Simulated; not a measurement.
# SrPt3Ge2, PBE: a self-consistent calculation at fixed positions

Program: an electronic-structure code (development build), plane waves with its own PAW datasets. The cell is a known structure type with other elements put in, then strained and with its atoms displaced. It was generated, and needn't be a real material.

## Input

Lengths are in Å, energies in eV and positions fractional. Keys for the starting density, mixing and convergence are left out.

```yaml
crystal:
  lattice:
    - [5.785774, 4.8e-05, -0.146325]
    - [-2.892845, 5.092256, 0.093237]
    - [-0.100616, 0.015939, 3.933045]
  atoms:
    - { symbol: Sr, position: [0.004581, 0.992002, 0.9956] }
    - { symbol: Pt, position: [0.50566, 0.017605, 0.492749] }
    - { symbol: Pt, position: [0.493396, 0.505692, 0.434401] }
    - { symbol: Pt, position: [0.99834, 0.471047, 0.514699] }
    - { symbol: Ge, position: [0.673082, 0.361616, 0.05128] }
    - { symbol: Ge, position: [0.299148, 0.62999, 0.985629] }
kpoints:
  mp_grid: { grid: [4, 4, 5], shift: [0.5, 0.0, 0.5] }
magnetization:
  spin_polarized: false
scf:
  occupations: { method: fermi_dirac }
  lower_state_search: "off"
hamiltonian:
  pseudopotentials: { kind: paw }
  xc: pbe
basis:
  ecutwfc: 420
```

## Result

- Free energy: -49706.2898 eV per cell, -8284.3816 eV per atom (its zero depends on the PAW datasets)
- Energy extrapolated to zero smearing: -49706.2387 eV per cell
- Valence electrons: 92
- k-points at the start of the run: 40
- Spin: not polarised

Electrons near each atom are the smooth valence density's integral over a sphere (radii in Å: Sr 1.40, Pt 1.40, Ge 1.40). The spheres may overlap, only waves up to 11 Å⁻¹ are summed, and the values aren't ionic charges.

| Atom | Electrons |
|---|---|
| Sr 1 | 8.03 |
| Pt 2 | 16.95 |
| Pt 3 | 17.16 |
| Pt 4 | 17.17 |
| Ge 5 | 13.44 |
| Ge 6 | 13.35 |

Long-wave Fourier components of the smooth valence density, as its integral over the cell times exp(-iG·r), in electrons:

| h k l | d, Å | Re | Im |
|---|---|---|---|
| 0 1 0 | 5.092 | -23.5 | -3.90 |
| 1 0 0 | 5.028 | -16.9 | -0.95 |
| 1 -1 0 | 5.026 | -17.8 | 1.39 |
| 0 0 1 | 3.929 | -11.2 | -7.08 |
| 1 -1 -1 | 3.171 | 12.2 | 1.89 |
| 1 0 -1 | 3.158 | 4.43 | -8.84 |
| 0 1 1 | 3.123 | -0.56 | 7.71 |
| 0 1 -1 | 3.099 | 4.84 | -1.38 |
| 1 0 1 | 3.037 | 10.9 | 6.02 |
| 1 -1 1 | 3.026 | 4.63 | -6.34 |
| 1 1 0 | 2.928 | 11.8 | 1.71 |
| 1 -2 0 | 2.927 | 11.5 | -6.77 |
| 2 -1 0 | 2.890 | 12.6 | 3.20 |
| 0 2 0 | 2.546 | 28.1 | 0.81 |

This state isn't known to be the ground state.
